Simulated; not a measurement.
# SnS4Au2Hg, a composed functional: a self-consistent calculation at fixed positions

Program: an electronic-structure code (development build), plane waves with its own PAW datasets. The cell is a known structure type with other elements put in, at an estimated volume. It was generated, and needn't be a real material.

## Input

Lengths are in Å, energies in eV and positions fractional. Keys for the starting density, mixing and convergence are left out.

```yaml
crystal:
  lattice:
    - [0.0, 5.772192, 0.0]
    - [5.772192, 0.0, 0.0]
    - [2.886096, 2.886096, -5.653506]
  atoms:
    - { symbol: Sn, position: [0.5, 0.5, 0.0] }
    - { symbol: S, position: [0.3973, 0.3973, 0.7236] }
    - { symbol: S, position: [0.6027, 0.1209, 0.2764] }
    - { symbol: S, position: [0.8791, 0.8791, 0.7236] }
    - { symbol: S, position: [0.1209, 0.6027, 0.2764] }
    - { symbol: Au, position: [0.75, 0.25, 0.5] }
    - { symbol: Au, position: [0.25, 0.75, 0.5] }
    - { symbol: Hg, position: [0.0, 0.0, 0.0] }
kpoints:
  mp_grid: { grid: [4, 4, 3], shift: [0.5, 0.5, 0.0] }
magnetization:
  spin_polarized: false
scf:
  occupations: { method: methfessel_paxton, width: 0.0181 }
  lower_state_search: "off"
hamiltonian:
  pseudopotentials: { kind: paw }
  xc:
    exchange: { pbe: { weight: 1.0, kappa: 1.033, mu: 0.1901 } }
    correlation: lyp
basis:
  ecutwfc: 420
```

## Result

- Free energy: -49532.7710 eV per cell, -6191.5964 eV per atom (its zero depends on the PAW datasets)
- Energy extrapolated to zero smearing: -49532.7710 eV per cell
- Valence electrons: 96
- k-points at the start of the run: 16
- Spin: not polarised

Electrons near each atom are the smooth valence density's integral over a sphere (radii in Å: Sn 1.40, S 1.32, Au 1.40, Hg 1.40). The spheres may overlap, only waves up to 11 Å⁻¹ are summed, and the values aren't ionic charges.

| Atom | Electrons |
|---|---|
| Sn 1 | 12.24 |
| S 2 | 5.44 |
| S 3 | 5.44 |
| S 4 | 5.44 |
| S 5 | 5.44 |
| Au 6 | 18.04 |
| Au 7 | 18.04 |
| Hg 8 | 18.54 |

Long-wave Fourier components of the smooth valence density, as its integral over the cell times exp(-iG·r), in electrons:

| h k l | d, Å | Re | Im |
|---|---|---|---|
| 0 0 1 | 5.654 | -7.11 | 0.00 |
| 0 1 0 | 5.141 | 4.92 | 0.00 |
| 0 1 1 | 5.141 | 4.92 | 0.00 |
| 1 0 0 | 5.141 | 4.92 | 0.00 |
| 1 0 1 | 5.141 | 4.92 | 0.00 |
| 1 1 1 | 4.082 | -3.67 | 0.00 |
| 1 -1 0 | 4.082 | -3.68 | 0.00 |
| 1 1 0 | 3.309 | 47.6 | 11.9 |
| 1 1 2 | 3.309 | 47.6 | -11.9 |
| 1 -1 1 | 3.309 | 47.6 | 11.9 |
| 1 -1 -1 | 3.309 | 47.6 | -11.9 |
| 0 1 2 | 3.156 | 5.19 | 0.00 |
| 0 1 -1 | 3.156 | 5.18 | 0.00 |
| 1 0 2 | 3.156 | 5.19 | 0.00 |

This state isn't known to be the ground state.
